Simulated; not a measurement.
# CrCo, PBE with spin-orbit coupling: a self-consistent calculation at fixed positions

Program: an electronic-structure code (development build), plane waves with its own PAW datasets. The cell is a known structure type with other elements put in, at an estimated volume. It was generated, and needn't be a real material.

## Input

Lengths are in Å, energies in eV and positions fractional. Keys for the starting density, mixing and convergence are left out.

```yaml
crystal:
  lattice:
    - [3.64588702, 1.82294351, 1.82294351]
    - [1.82294351, 3.64588702, 1.82294351]
    - [1.82294351, 1.82294351, 3.64588702]
  atoms:
    - { symbol: Cr, position: [0.0, 0.0, 0.0], spin: 2.77, spin_axis: [0.0, 0.0, 1.0] }
    - { symbol: Co, position: [0.5, 0.5, 0.5], spin: 2.77, spin_axis: [0.86603, 0.0, 0.5] }
kpoints:
  mp_grid: { grid: [8, 8, 8], shift: [0.0, 0.0, 0.0] }
magnetization:
  noncollinear: true
  spin_orbit: true
scf:
  occupations: { method: fermi_dirac, width: 0.0271 }
hamiltonian:
  pseudopotentials: { kind: paw_fr }
  xc: pbe
basis:
  ecutwfc: 420
```

## Result

The moments were held by a constraint that the input above leaves out: spin_locking {"lock_directions": true}.

- Free energy: -8503.8135 eV per cell, -4251.9067 eV per atom (its zero depends on the PAW datasets)
- Energy extrapolated to zero smearing: -8503.8099 eV per cell
- Valence electrons: 31
- k-points at the start of the run: 260
- Spin: spinor wavefunctions
- Total spin moment of the cell: about (0.6, 0.0, 0.3) μB

Electrons near each atom are the smooth valence density's integral over a sphere (radii in Å: Cr 1.40, Co 1.39). The spheres may overlap, only waves up to 11 Å⁻¹ are summed, and the values aren't ionic charges. The spin moments are the program's own, under a smooth weight round each atom that overlaps its neighbours', so an atom can show some of a neighbour's spin and they needn't add up to the total.

| Atom | Electrons | Spin moment (x, y, z), μB |
|---|---|---|
| Cr 1 | 13.73 | 0.00, 0.00, 0.00 |
| Co 2 | 16.88 | 0.57, 0.00, 0.33 |

Long-wave Fourier components of the smooth valence density, as its integral over the cell times exp(-iG·r), in electrons:

| h k l | d, Å | Re | Im |
|---|---|---|---|
| 1 1 1 | 4.210 | -3.20 | 0.00 |
| 0 0 1 | 2.199 | -3.10 | 0.00 |
| 0 1 0 | 2.199 | -3.10 | 0.00 |
| 1 0 0 | 2.199 | -3.10 | 0.00 |
| 0 1 1 | 2.105 | 16.8 | 0.00 |
| 1 0 1 | 2.105 | 16.8 | 0.00 |
| 1 1 0 | 2.105 | 16.8 | 0.00 |
| 2 2 2 | 2.105 | 16.9 | 0.00 |
| 1 1 2 | 1.823 | 14.6 | 0.00 |
| 1 2 1 | 1.823 | 14.6 | 0.00 |
| 2 1 1 | 1.823 | 14.6 | 0.00 |
| 1 2 2 | 1.673 | -2.73 | 0.00 |
| 2 1 2 | 1.673 | -2.73 | 0.00 |
| 2 2 1 | 1.673 | -2.73 | 0.00 |
